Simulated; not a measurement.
# Lu2O6B2, a composed functional: a self-consistent calculation at fixed positions

Program: an electronic-structure code (development build), plane waves with its own PAW datasets. The cell is strained, with displaced atoms. It was generated, and needn't be a real material.

## Input

Lengths are in Å, energies in eV and positions fractional. Keys for the starting density, mixing and convergence are left out.

```yaml
crystal:
  lattice:
    - [2.487915, 4.348694, -0.006038]
    - [-2.48026, 4.344274, -0.020734]
    - [-2.466654, 1.429621, 5.448162]
  atoms:
    - { symbol: Lu, position: [0.017903, 0.976201, 0.013685] }
    - { symbol: Lu, position: [0.5198, 0.993586, 0.505019] }
    - { symbol: O, position: [0.970445, 0.782687, 0.754959] }
    - { symbol: O, position: [0.246562, 0.211728, 0.745677] }
    - { symbol: O, position: [0.513458, 0.51599, 0.746629] }
    - { symbol: O, position: [0.036984, 0.212622, 0.259197] }
    - { symbol: O, position: [0.748899, 0.778491, 0.243129] }
    - { symbol: O, position: [0.470233, 0.515796, 0.243866] }
    - { symbol: B, position: [0.26038, 0.488321, 0.754881] }
    - { symbol: B, position: [0.742182, 0.5158, 0.244643] }
kpoints:
  mp_grid: { grid: [4, 5, 4], shift: [0.0, 0.0, 0.0] }
magnetization:
  spin_polarized: false
scf:
  occupations: { method: gaussian, width: 0.2028 }
  lower_state_search: "off"
hamiltonian:
  pseudopotentials: { kind: paw }
  xc: { exchange: { b88: 0.78, rpw86: 0.22 }, correlation: pbe }
basis:
  ecutwfc: 420
```

## Result

- Free energy: -33296.9099 eV per cell, -3329.6910 eV per atom (its zero depends on the PAW datasets)
- Energy extrapolated to zero smearing: -33296.9099 eV per cell
- Valence electrons: 92
- k-points at the start of the run: 42
- Spin: not polarised

Electrons near each atom are the smooth valence density's integral over a sphere (radii in Å: Lu 1.40, O 0.95, B 1.15). The spheres may overlap, only waves up to 11 Å⁻¹ are summed, and the values aren't ionic charges.

| Atom | Electrons |
|---|---|
| Lu 1 | 22.97 |
| Lu 2 | 22.92 |
| O 3 | 5.86 |
| O 4 | 5.84 |
| O 5 | 5.91 |
| O 6 | 5.83 |
| O 7 | 5.96 |
| O 8 | 5.94 |
| B 9 | 4.93 |
| B 10 | 5.32 |

Long-wave Fourier components of the smooth valence density, as the integral over the cell of the density times exp(-iG·r), in electrons:

| h k l | d, Å | Re | Im |
|---|---|---|---|
| 0 0 1 | 5.460 | 0.11 | -1.15 |
| 1 1 0 | 4.207 | 0.23 | 1.41 |
| 1 0 0 | 4.176 | -0.17 | -0.56 |
| 0 1 1 | 4.160 | 0.02 | 2.10 |
| 1 1 1 | 3.829 | 28.6 | -2.40 |
| 0 1 0 | 3.827 | 29.4 | 4.82 |
| 1 0 -1 | 3.816 | 28.4 | -1.96 |
| 1 1 -1 | 2.990 | 42.3 | 1.53 |
| 1 0 1 | 2.974 | 41.6 | -5.55 |
| 0 1 2 | 2.957 | 41.9 | -1.22 |
| 0 0 2 | 2.730 | 4.62 | -4.18 |
| 0 1 -1 | 2.618 | -0.74 | 3.08 |
| 1 1 2 | 2.608 | -0.03 | 1.00 |
| 1 0 -2 | 2.607 | -0.05 | 1.29 |

This state isn't known to be the ground state.
